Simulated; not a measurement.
# Si4Pu2, PBE: a self-consistent calculation at fixed positions

Program: an electronic-structure code (development build), plane waves with its own PAW datasets. The cell matches entry 1537743 of the Crystallography Open Database, at 1.029 times its volume per atom.

## Input

Lengths are in Å, energies in eV and positions fractional. Keys for the starting density, mixing and convergence are left out.

```yaml
crystal:
  lattice:
    - [-2.00250612, 2.00250612, 6.92573329]
    - [2.00250612, -2.00250612, 6.92573329]
    - [2.00250612, 2.00250612, -6.92573329]
  atoms:
    - { symbol: Si, position: [0.417, 0.417, 0.0] }
    - { symbol: Si, position: [0.167, 0.667, 0.5] }
    - { symbol: Si, position: [0.333, 0.833, 0.5] }
    - { symbol: Si, position: [0.583, 0.583, 0.0] }
    - { symbol: Pu, position: [0.0, 0.0, 0.0] }
    - { symbol: Pu, position: [0.75, 0.25, 0.5] }
kpoints:
  mp_grid: { grid: [5, 5, 6], shift: [0.5, 0.5, 0.5] }
magnetization:
  spin_polarized: true
scf:
  occupations: { method: fermi_dirac, width: 0.0939 }
hamiltonian:
  pseudopotentials: { kind: paw }
  xc: pbe
basis:
  ecutwfc: 420
```

## Result

- Free energy: -32690.0600 eV per cell, -5448.3433 eV per atom (its zero depends on the PAW datasets)
- Energy extrapolated to zero smearing: -32689.8894 eV per cell
- Valence electrons: 48
- k-points at the start of the run: 75 (the crystal's symmetry wasn't imposed)
- Spin: collinear
- Total spin moment of the cell: about 0.0 μB

Electrons near each atom are the smooth valence density's integral over a sphere (radii in Å: Si 1.40, Pu 1.40). The spheres may overlap, only waves up to 11 Å⁻¹ are summed, and the values aren't ionic charges. The spin moments are the program's own, from other spheres that don't overlap.

| Atom | Electrons | Spin moment, μB |
|---|---|---|
| Si 1 | 3.75 | -0.01 |
| Si 2 | 3.75 | 0.01 |
| Si 3 | 3.75 | 0.01 |
| Si 4 | 3.75 | -0.01 |
| Pu 5 | 13.35 | 4.87 |
| Pu 6 | 13.35 | -4.86 |

Long-wave Fourier components of the smooth valence density, as the integral over the cell of the density times exp(-iG·r), in electrons:

| h k l | d, Å | Re | Im |
|---|---|---|---|
| 0 1 0 | 3.847 | 6.57 | -6.57 |
| 0 1 -1 | 3.847 | 6.57 | 6.57 |
| 1 0 0 | 3.847 | 6.57 | 6.57 |
| 1 0 -1 | 3.847 | 6.57 | -6.57 |
| 2 2 -2 | 3.463 | 14.6 | 0.00 |
| 1 2 -2 | 3.025 | 7.47 | -7.47 |
| 1 2 -1 | 3.025 | 7.47 | 7.47 |
| 2 1 -2 | 3.025 | 7.47 | 7.47 |
| 2 1 -1 | 3.025 | 7.47 | -7.47 |
| 0 2 -1 | 2.621 | 13.5 | 0.00 |
| 1 1 0 | 2.621 | 13.5 | 0.00 |
| 1 1 -2 | 2.621 | 13.5 | 0.00 |
| 2 0 -1 | 2.621 | 13.5 | 0.00 |
| 2 3 -3 | 2.278 | 5.22 | 5.22 |

This state isn't known to be the ground state. An open f shell has many self-consistent states, and a run often ends in a higher one.
